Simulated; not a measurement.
# GaTeLi2, r2SCAN: a self-consistent calculation at fixed positions

Program: an electronic-structure code (development build), plane waves with its own PAW datasets. The cell is a known structure type with other elements put in, then strained and with its atoms displaced. It was generated, and needn't be a real material.

## Input

Lengths are in Å, energies in eV and positions fractional. Keys for the starting density, mixing and convergence are left out.

```yaml
crystal:
  lattice:
    - [-0.065022, 3.530534, 3.466851]
    - [3.235441, 0.137899, 3.263929]
    - [3.33543, 3.427602, 0.037909]
  atoms:
    - { symbol: Ga, position: [0.983733, 0.006826, 0.006862] }
    - { symbol: Te, position: [0.719166, 0.770832, 0.730797] }
    - { symbol: Li, position: [0.471282, 0.48611, 0.538974] }
    - { symbol: Li, position: [0.260683, 0.25201, 0.251207] }
kpoints:
  mp_grid: { grid: [5, 5, 5], shift: [0.5, 0.0, 0.0] }
magnetization:
  spin_polarized: false
scf:
  occupations: { method: gaussian, width: 0.1564 }
  lower_state_search: "off"
hamiltonian:
  pseudopotentials: { kind: paw }
  xc: r2scan
basis:
  ecutwfc: 500
```

## Result

- Free energy: -11196.0141 eV per cell, -2799.0035 eV per atom (its zero depends on the PAW datasets)
- Energy extrapolated to zero smearing: -11196.0024 eV per cell
- Valence electrons: 35
- k-points at the start of the run: 63
- Spin: not polarised

Electrons near each atom are the smooth valence density's integral over a sphere (radii in Å: Ga 1.40, Te 1.40, Li 1.40). The spheres may overlap, only waves up to 11 Å⁻¹ are summed, and the values aren't ionic charges.

| Atom | Electrons |
|---|---|
| Ga 1 | 11.96 |
| Te 2 | 14.15 |
| Li 3 | 2.67 |
| Li 4 | 2.56 |

Long-wave Fourier components of the smooth valence density, as its integral over the cell times exp(-iG·r), in electrons:

| h k l | d, Å | Re | Im |
|---|---|---|---|
| 1 0 0 | 4.018 | 5.89 | 9.94 |
| 1 1 1 | 3.913 | 10.5 | -9.02 |
| 0 0 1 | 3.861 | 6.86 | 9.26 |
| 0 1 0 | 3.707 | 9.48 | 8.31 |
| 1 0 1 | 3.403 | -0.16 | -2.66 |
| 1 1 0 | 3.337 | -0.68 | 0.61 |
| 0 1 1 | 3.315 | -0.65 | -0.97 |
| 2 1 1 | 2.473 | 18.4 | 3.88 |
| 1 0 -1 | 2.413 | 18.5 | 2.27 |
| 1 1 2 | 2.390 | 18.2 | 1.53 |
| 1 -1 0 | 2.359 | 17.9 | 3.50 |
| 0 1 -1 | 2.302 | 17.7 | -1.25 |
| 1 2 1 | 2.295 | 17.8 | 0.21 |
| 2 0 1 | 2.088 | 8.83 | -3.01 |

This state isn't known to be the ground state.
